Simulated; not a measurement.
# Au4P6, PBE: a self-consistent calculation at fixed positions

Program: an electronic-structure code (development build), plane waves with its own PAW datasets. The cell matches entry 2105391 of the Crystallography Open Database, at 0.982 times its volume per atom.

## Input

Lengths are in Å, energies in eV and positions fractional. Keys for the starting density, mixing and convergence are left out.

```yaml
crystal:
  lattice:
    - [5.827473, 0.0, 0.0]
    - [2.913737, -7.175754, 0.0]
    - [1.465635, 0.0, -4.408425]
  atoms:
    - { symbol: Au, position: [0.1086, 0.7828, 0.0] }
    - { symbol: Au, position: [0.8914, 0.2172, 0.0] }
    - { symbol: Au, position: [0.5, 0.5, 0.5] }
    - { symbol: Au, position: [0.0, 0.5, 0.5] }
    - { symbol: P, position: [0.6848, 0.0, 0.526] }
    - { symbol: P, position: [0.3152, 0.0, 0.474] }
    - { symbol: P, position: [0.5526, 0.2422, 0.8188] }
    - { symbol: P, position: [0.2052, 0.2422, 0.1812] }
    - { symbol: P, position: [0.4474, 0.7578, 0.1812] }
    - { symbol: P, position: [0.7948, 0.7578, 0.8188] }
kpoints:
  mp_grid: { grid: [4, 3, 4], shift: [0.5, 0.0, 0.0] }
magnetization:
  spin_polarized: false
scf:
  occupations: { method: fermi_dirac }
  lower_state_search: "off"
hamiltonian:
  pseudopotentials: { kind: paw }
  xc: pbe
basis:
  ecutwfc: 420
```

## Result

- Free energy: -57132.6469 eV per cell, -5713.2647 eV per atom (its zero depends on the PAW datasets)
- Energy extrapolated to zero smearing: -57132.6421 eV per cell
- Valence electrons: 106
- k-points at the start of the run: 24
- Spin: not polarised

Electrons near each atom are the smooth valence density's integral over a sphere (radii in Å: Au 1.40, P 1.39). The spheres may overlap, only waves up to 11 Å⁻¹ are summed, and the values aren't ionic charges.

| Atom | Electrons |
|---|---|
| Au 1 | 18.00 |
| Au 2 | 18.00 |
| Au 3 | 18.00 |
| Au 4 | 18.00 |
| P 5 | 4.80 |
| P 6 | 4.80 |
| P 7 | 5.09 |
| P 8 | 5.09 |
| P 9 | 5.09 |
| P 10 | 5.09 |

Long-wave Fourier components of the smooth valence density, as its integral over the cell times exp(-iG·r), in electrons:

| h k l | d, Å | Re | Im |
|---|---|---|---|
| 0 1 0 | 7.176 | -18.5 | 0.00 |
| 1 0 0 | 5.160 | 17.4 | 0.00 |
| 1 1 0 | 5.160 | 17.4 | 0.00 |
| 0 0 1 | 4.408 | -0.88 | 0.00 |
| 1 0 1 | 3.980 | 15.6 | 0.00 |
| 1 1 1 | 3.980 | 15.6 | 0.00 |
| 0 1 1 | 3.756 | 28.5 | 0.00 |
| 0 1 -1 | 3.756 | 28.5 | 0.00 |
| 1 2 0 | 3.618 | -11.3 | 0.00 |
| 1 -1 0 | 3.618 | -11.3 | 0.00 |
| 0 2 0 | 3.588 | -2.40 | 0.00 |
| 1 2 1 | 3.132 | -5.31 | 0.00 |
| 1 -1 1 | 3.132 | -5.31 | 0.00 |
| 1 0 -1 | 2.950 | 22.7 | 0.00 |

This state isn't known to be the ground state.
